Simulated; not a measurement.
# Cl2Mg, PBEsol: a self-consistent calculation at fixed positions

Program: an electronic-structure code (development build), plane waves with its own PAW datasets. The cell is a slab in vacuum. It was generated, and needn't be a real material.

## Input

Lengths are in Å, energies in eV and positions fractional. Keys for the starting density, mixing and convergence are left out.

```yaml
crystal:
  lattice:
    - [3.599931, 0.0, 0.0]
    - [0.032045, 5.876546, 0.0]
    - [0.0, 0.0, 14.895624]
  atoms:
    - { symbol: Cl, position: [0.2649, 0.242916, 0.172715] }
    - { symbol: Cl, position: [0.261448, 0.77528, 0.036312] }
    - { symbol: Mg, position: [0.737347, 0.009252, 0.112719] }
kpoints:
  mp_grid: { grid: [5, 3, 1], shift: [0.0, 0.5, 0.0] }
magnetization:
  spin_polarized: false
scf:
  occupations: { method: fermi_dirac, width: 0.0904 }
  lower_state_search: "off"
hamiltonian:
  pseudopotentials: { kind: paw }
  xc: pbesol
basis:
  ecutwfc: 420
```

## Result

- Free energy: -4038.2958 eV per cell, -1346.0986 eV per atom (its zero depends on the PAW datasets)
- Energy extrapolated to zero smearing: -4038.2958 eV per cell
- Valence electrons: 24
- k-points at the start of the run: 8
- Spin: not polarised

Electrons near each atom are the smooth valence density's integral over a sphere (radii in Å: Cl 1.28, Mg 1.40). The spheres may overlap, only waves up to 11 Å⁻¹ are summed, and the values aren't ionic charges.

| Atom | Electrons |
|---|---|
| Cl 1 | 6.22 |
| Cl 2 | 6.19 |
| Mg 3 | 8.87 |

Long-wave Fourier components of the smooth valence density, as its integral over the cell times exp(-iG·r), in electrons:

| h k l | d, Å | Re | Im |
|---|---|---|---|
| 0 0 1 | 14.896 | 17.2 | -13.9 |
| 0 0 2 | 7.448 | 3.54 | -16.9 |
| 0 1 0 | 5.877 | 9.80 | -0.57 |
| 0 1 1 | 5.466 | 3.25 | -3.38 |
| 0 1 -1 | 5.466 | 11.7 | 8.49 |
| 0 0 3 | 4.965 | -5.59 | -10.0 |
| 0 1 2 | 4.613 | -0.66 | -0.86 |
| 0 1 -2 | 4.613 | 4.43 | 16.4 |
| 0 1 3 | 3.793 | -0.59 | 1.41 |
| 0 1 -3 | 3.793 | -6.77 | 15.4 |
| 0 0 4 | 3.724 | -6.31 | -1.78 |
| 1 0 0 | 3.600 | -1.36 | -1.44 |
| 1 0 1 | 3.499 | -0.96 | 0.22 |
| 1 0 -1 | 3.499 | -0.95 | -1.44 |

This state isn't known to be the ground state.
